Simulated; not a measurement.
# O2, PBE: a self-consistent calculation at fixed positions

Program: an electronic-structure code (development build), plane waves with its own PAW datasets. The cell is a known structure type with other elements put in, then strained and with its atoms displaced. It was generated, and needn't be a real material.

## Input

Lengths are in Å, energies in eV and positions fractional. Keys for the starting density, mixing and convergence are left out.

```yaml
crystal:
  lattice:
    - [1.1083, 1.930588, 0.005648]
    - [-1.144894, 1.951715, -0.004269]
    - [0.018408, 0.001478, 3.999929]
  atoms:
    - { symbol: O, position: [0.395221, 0.252963, 0.158161] }
    - { symbol: O, position: [0.597687, 0.676289, 0.761302] }
kpoints:
  mp_grid: { grid: [9, 9, 5], shift: [0.0, 0.0, 0.5] }
magnetization:
  spin_polarized: false
scf:
  occupations: { method: fermi_dirac }
  lower_state_search: "off"
hamiltonian:
  pseudopotentials: { kind: paw }
  xc: pbe
basis:
  ecutwfc: 420
```

## Result

- Free energy: -1124.8149 eV per cell, -562.4075 eV per atom (its zero depends on the PAW datasets)
- Energy extrapolated to zero smearing: -1124.7839 eV per cell
- Valence electrons: 12
- k-points at the start of the run: 203
- Spin: not polarised

Electrons near each atom are the smooth valence density's integral over a sphere (radii in Å: O 0.95). The spheres may overlap, only waves up to 11 Å⁻¹ are summed, and the values aren't ionic charges.

| Atom | Electrons |
|---|---|
| O 1 | 5.12 |
| O 2 | 5.12 |

Long-wave Fourier components of the smooth valence density, as its integral over the cell times exp(-iG·r), in electrons:

| h k l | d, Å | Re | Im |
|---|---|---|---|
| 0 0 1 | 4.000 | 2.98 | 0.77 |
| 0 0 2 | 2.000 | -4.00 | -2.22 |
| 0 1 0 | 1.965 | -1.28 | -0.29 |
| 1 1 0 | 1.941 | -2.03 | -0.51 |
| 1 0 0 | 1.933 | -4.30 | -0.10 |
| 0 1 -1 | 1.769 | 3.95 | -0.12 |
| 0 1 1 | 1.758 | -4.19 | -2.15 |
| 1 1 1 | 1.747 | 3.06 | 1.66 |
| 1 0 1 | 1.746 | -3.59 | -1.02 |
| 1 1 -1 | 1.746 | -4.62 | 0.04 |
| 1 0 -1 | 1.735 | 1.36 | -0.32 |
| 0 1 -2 | 1.407 | 2.23 | -0.65 |
| 0 1 2 | 1.396 | -0.88 | -0.78 |
| 1 0 2 | 1.395 | 0.69 | 0.40 |

This state isn't known to be the ground state.
